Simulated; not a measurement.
# Ti2Br4, r2SCAN +U: a self-consistent calculation at fixed positions

Program: an electronic-structure code (development build), plane waves with its own PAW datasets. The cell is a known structure type with other elements put in, at an estimated volume. It was generated, and needn't be a real material.

## Input

Lengths are in Å, energies in eV and positions fractional. Keys for the starting density, mixing and convergence are left out.

```yaml
crystal:
  lattice:
    - [6.39285286, 0.0, 0.0]
    - [0.0, 6.39285286, 0.0]
    - [0.0, 0.0, 4.11666053]
  atoms:
    - { symbol: Ti, position: [0.0, 0.0, 0.0] }
    - { symbol: Ti, position: [0.5, 0.5, 0.5] }
    - { symbol: Br, position: [0.3053, 0.3053, 0.0] }
    - { symbol: Br, position: [0.1947, 0.8053, 0.5] }
    - { symbol: Br, position: [0.6947, 0.6947, 0.0] }
    - { symbol: Br, position: [0.8053, 0.1947, 0.5] }
kpoints:
  mp_grid: { grid: [3, 3, 5], shift: [0.0, 0.0, 0.0] }
magnetization:
  spin_polarized: false
scf:
  occupations: { method: gaussian, width: 0.0166 }
  lower_state_search: "off"
hamiltonian:
  pseudopotentials: { kind: paw }
  xc: r2scan
  hubbard:
    projectors: all-electron-ortho-atomic
    sites: [{ species: Ti, l: d, u_eff: 6.03 }]
basis:
  ecutwfc: 500
```

## Result

- Free energy: -16180.9579 eV per cell, -2696.8263 eV per atom (its zero depends on the PAW datasets)
- Energy extrapolated to zero smearing: -16180.9579 eV per cell
- Valence electrons: 52
- k-points at the start of the run: 9
- Spin: not polarised

Electrons near each atom are the smooth valence density's integral over a sphere (radii in Å: Ti 1.40, Br 1.40). The spheres may overlap, only waves up to 11 Å⁻¹ are summed, and the values aren't ionic charges.

| Atom | Electrons |
|---|---|
| Ti 1 | 10.50 |
| Ti 2 | 10.50 |
| Br 3 | 6.21 |
| Br 4 | 6.21 |
| Br 5 | 6.21 |
| Br 6 | 6.21 |

Eigenvalues of the Hubbard occupation matrices (for one spin):

- Ti 1 3d: 0.03 0.03 0.09 0.12 0.99
- Ti 2 3d: 0.03 0.03 0.09 0.12 0.99

Long-wave Fourier components of the smooth valence density, as its integral over the cell times exp(-iG·r), in electrons:

| h k l | d, Å | Re | Im |
|---|---|---|---|
| 1 1 0 | 4.520 | 20.4 | 0.00 |
| 1 -1 0 | 4.520 | 20.4 | 0.00 |
| 0 1 1 | 3.461 | 10.9 | 0.00 |
| 0 1 -1 | 3.461 | 10.9 | 0.00 |
| 1 0 1 | 3.461 | 10.9 | 0.00 |
| 1 0 -1 | 3.461 | 10.9 | 0.00 |
| 0 2 0 | 3.196 | 5.38 | 0.00 |
| 2 0 0 | 3.196 | 5.38 | 0.00 |
| 1 1 1 | 3.044 | -10.3 | 0.00 |
| 1 1 -1 | 3.044 | -10.3 | 0.00 |
| 1 -1 1 | 3.044 | 10.3 | 0.00 |
| 1 -1 -1 | 3.044 | 10.3 | 0.00 |
| 1 2 0 | 2.859 | 6.73 | 0.00 |
| 1 -2 0 | 2.859 | -6.73 | 0.00 |

This state isn't known to be the ground state.
